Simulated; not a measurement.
# V2O2Cl2, r2SCAN: a self-consistent calculation at fixed positions

Program: an electronic-structure code (development build), plane waves with its own PAW datasets. The cell is a known structure type with other elements put in, at an estimated volume. It was generated, and needn't be a real material.

## Input

Lengths are in Å, energies in eV and positions fractional. Keys for the starting density, mixing and convergence are left out.

```yaml
crystal:
  lattice:
    - [3.8368713, 0.0, 0.0]
    - [0.0, 3.37644687, 0.0]
    - [0.0, 0.0, 7.82721641]
  atoms:
    - { symbol: V, position: [0.0, 0.5, 0.097], spin: 2.0 }
    - { symbol: V, position: [0.5, 0.0, 0.903], spin: -2.0 }
    - { symbol: O, position: [0.0, 0.0, 0.917] }
    - { symbol: O, position: [0.5, 0.5, 0.083] }
    - { symbol: Cl, position: [0.0, 0.0, 0.305] }
    - { symbol: Cl, position: [0.5, 0.5, 0.695] }
kpoints:
  mp_grid: { grid: [5, 5, 3], shift: [0.5, 0.0, 0.5] }
magnetization:
  spin_polarized: true
scf:
  occupations: { method: gaussian, width: 0.0461 }
hamiltonian:
  pseudopotentials: { kind: paw }
  xc: r2scan
basis:
  ecutwfc: 500
```

## Result

- Free energy: -9145.9785 eV per cell, -1524.3297 eV per atom (its zero depends on the PAW datasets)
- Energy extrapolated to zero smearing: -9145.9768 eV per cell
- Valence electrons: 52
- k-points at the start of the run: 18
- Spin: collinear
- Total spin moment of the cell: about 0.0 μB

Electrons near each atom are the smooth valence density's integral over a sphere (radii in Å: V 1.40, O 0.95, Cl 1.28). The spheres may overlap, only waves up to 11 Å⁻¹ are summed, and the values aren't ionic charges. The spin moments are the program's own, from other spheres that don't overlap.

| Atom | Electrons | Spin moment, μB |
|---|---|---|
| V 1 | 12.63 | 1.42 |
| V 2 | 12.63 | -1.42 |
| O 3 | 5.77 | 0.07 |
| O 4 | 5.77 | -0.07 |
| Cl 5 | 6.29 | 0.01 |
| Cl 6 | 6.29 | -0.01 |

Long-wave Fourier components of the smooth valence density, as its integral over the cell times exp(-iG·r), in electrons:

| h k l | d, Å | Re | Im |
|---|---|---|---|
| 0 0 1 | 7.827 | 25.1 | 0.00 |
| 0 0 2 | 3.914 | 4.43 | 0.00 |
| 1 0 1 | 3.445 | 0.00 | -13.2 |
| 1 0 -1 | 3.445 | 0.00 | 13.2 |
| 0 1 1 | 3.100 | 0.00 | 7.25 |
| 0 1 -1 | 3.100 | 0.00 | -7.25 |
| 1 0 2 | 2.740 | 0.00 | -3.54 |
| 1 0 -2 | 2.740 | 0.00 | 3.54 |
| 0 0 3 | 2.609 | 0.98 | 0.00 |
| 0 1 2 | 2.557 | 0.00 | 24.0 |
| 0 1 -2 | 2.557 | 0.00 | -24.0 |
| 1 1 0 | 2.535 | -1.33 | 0.00 |
| 1 -1 0 | 2.535 | -1.33 | 0.00 |
| 1 1 1 | 2.412 | -6.39 | 0.00 |

This state isn't known to be the ground state.
